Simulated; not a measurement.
# Sr2Cu3S2O2, r2SCAN: a self-consistent calculation at fixed positions

Program: an electronic-structure code (development build), plane waves with its own PAW datasets. The cell is a slab in vacuum. It was generated, and needn't be a real material.

## Input

Lengths are in Å, energies in eV and positions fractional. Keys for the starting density, mixing and convergence are left out.

```yaml
crystal:
  lattice:
    - [4.041066, 0.0, 0.0]
    - [-0.006608, -4.049688, 0.0]
    - [0.0, 0.0, 20.516451]
  atoms:
    - { symbol: Sr, position: [0.932882, 0.027968, 0.330659] }
    - { symbol: Sr, position: [0.437703, 0.534014, 0.043238] }
    - { symbol: Cu, position: [0.458815, 0.540255, 0.417286] }
    - { symbol: S, position: [0.472911, 0.528533, 0.256784] }
    - { symbol: S, position: [0.961541, 0.034607, 0.117161] }
    - { symbol: Cu, position: [0.931243, 0.572936, 0.183052] }
    - { symbol: Cu, position: [0.433699, 0.025076, 0.188848] }
    - { symbol: O, position: [0.963816, 0.538984, 0.415164] }
    - { symbol: O, position: [0.444601, 0.025088, 0.415719] }
kpoints:
  mp_grid: { grid: [5, 5, 1], shift: [0.0, 0.5, 0.0] }
magnetization:
  spin_polarized: false
scf:
  occupations: { method: fermi_dirac }
  lower_state_search: "off"
hamiltonian:
  pseudopotentials: { kind: paw }
  xc: r2scan
basis:
  ecutwfc: 500
```

## Result

- Free energy: -29955.4051 eV per cell, -3328.3783 eV per atom (its zero depends on the PAW datasets)
- Energy extrapolated to zero smearing: -29955.3309 eV per cell
- Valence electrons: 101
- k-points at the start of the run: 13
- Spin: not polarised

Electrons near each atom are the smooth valence density's integral over a sphere (radii in Å: Sr 1.40, Cu 1.40, S 1.32, O 0.95). The spheres may overlap, only waves up to 11 Å⁻¹ are summed, and the values aren't ionic charges.

| Atom | Electrons |
|---|---|
| Sr 1 | 8.02 |
| Sr 2 | 7.93 |
| Cu 3 | 18.53 |
| S 4 | 5.37 |
| S 5 | 5.41 |
| Cu 6 | 18.50 |
| Cu 7 | 18.46 |
| O 8 | 5.53 |
| O 9 | 5.53 |

Long-wave Fourier components of the smooth valence density, as its integral over the cell times exp(-iG·r), in electrons:

| h k l | d, Å | Re | Im |
|---|---|---|---|
| 0 0 1 | 20.517 | -3.27 | -71.1 |
| 0 0 2 | 10.258 | -12.6 | -2.49 |
| 0 0 3 | 6.839 | -22.1 | -21.2 |
| 0 0 4 | 5.129 | -15.4 | 43.9 |
| 0 0 5 | 4.103 | 45.8 | -2.04 |
| 0 1 0 | 4.050 | -13.7 | 9.15 |
| 1 0 0 | 4.041 | -15.3 | -3.93 |
| 0 1 1 | 3.973 | 13.7 | 2.89 |
| 0 1 -1 | 3.973 | 1.78 | -4.41 |
| 1 0 1 | 3.965 | 7.87 | 7.42 |
| 1 0 -1 | 3.965 | 9.21 | -4.11 |
| 0 1 2 | 3.767 | -12.7 | -9.18 |
| 0 1 -2 | 3.767 | -13.6 | 9.40 |
| 1 0 2 | 3.760 | -7.88 | -14.6 |

This state isn't known to be the ground state.
